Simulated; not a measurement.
# Cu8Zr4, PBE: a self-consistent calculation at fixed positions

Program: an electronic-structure code (development build), plane waves with its own PAW datasets. The cell is a slab in vacuum. It was generated, and needn't be a real material.

## Input

Lengths are in Å, energies in eV and positions fractional. Keys for the starting density, mixing and convergence are left out.

```yaml
crystal:
  lattice:
    - [5.113766, 0.0, 0.0]
    - [2.596608, 4.428755, 0.0]
    - [0.0, 0.0, 19.636151]
  atoms:
    - { symbol: Cu, position: [0.821627, 0.842276, 0.164389] }
    - { symbol: Cu, position: [0.167242, 0.677742, 0.372507] }
    - { symbol: Cu, position: [0.312483, 0.8479, 0.168068] }
    - { symbol: Cu, position: [0.14041, 0.1999, 0.382194] }
    - { symbol: Cu, position: [0.797229, 0.36146, 0.173413] }
    - { symbol: Cu, position: [0.642793, 0.180816, 0.386369] }
    - { symbol: Zr, position: [0.309414, 0.349892, 0.087743] }
    - { symbol: Zr, position: [0.655078, 0.703223, 0.299972] }
    - { symbol: Zr, position: [0.340419, 0.346397, 0.254274] }
    - { symbol: Zr, position: [0.644427, 0.672016, 0.04413] }
    - { symbol: Cu, position: [0.967513, 0.010914, 0.064769] }
    - { symbol: Cu, position: [0.98626, 0.02166, 0.267656] }
kpoints:
  mp_grid: { grid: [4, 4, 1], shift: [0.5, 0.5, 0.0] }
magnetization:
  spin_polarized: false
scf:
  occupations: { method: fermi_dirac }
  lower_state_search: "off"
hamiltonian:
  pseudopotentials: { kind: paw }
  xc: pbe
basis:
  ecutwfc: 420
```

## Result

- Free energy: -69733.3687 eV per cell, -5811.1141 eV per atom (its zero depends on the PAW datasets)
- Energy extrapolated to zero smearing: -69733.1427 eV per cell
- Valence electrons: 200
- k-points at the start of the run: 8
- Spin: not polarised

Electrons near each atom are the smooth valence density's integral over a sphere (radii in Å: Cu 1.40, Zr 1.40). The spheres may overlap, only waves up to 11 Å⁻¹ are summed, and the values aren't ionic charges.

| Atom | Electrons |
|---|---|
| Cu 1 | 18.77 |
| Cu 2 | 18.55 |
| Cu 3 | 18.76 |
| Cu 4 | 18.42 |
| Cu 5 | 18.77 |
| Cu 6 | 18.39 |
| Zr 7 | 9.97 |
| Zr 8 | 9.94 |
| Zr 9 | 10.01 |
| Zr 10 | 9.95 |
| Cu 11 | 18.54 |
| Cu 12 | 18.73 |

Long-wave Fourier components of the smooth valence density, as its integral over the cell times exp(-iG·r), in electrons:

| h k l | d, Å | Re | Im |
|---|---|---|---|
| 0 0 1 | 19.636 | 19.0 | -146 |
| 0 0 2 | 9.818 | -36.1 | -10.2 |
| 0 0 3 | 6.545 | 7.01 | -40.6 |
| 0 0 4 | 4.909 | -48.7 | 3.01 |
| 1 1 0 | 4.446 | 34.0 | 3.00 |
| 0 1 0 | 4.429 | 30.0 | -2.92 |
| 1 0 0 | 4.411 | 29.8 | 4.63 |
| 1 1 1 | 4.336 | 7.66 | -39.2 |
| 1 1 -1 | 4.336 | 5.84 | 11.6 |
| 0 1 1 | 4.320 | 6.21 | -3.09 |
| 0 1 -1 | 4.320 | 7.69 | 40.3 |
| 1 0 1 | 4.304 | 7.63 | -4.45 |
| 1 0 -1 | 4.304 | 1.35 | 39.9 |
| 1 1 2 | 4.050 | -25.8 | 0.21 |

This state isn't known to be the ground state.
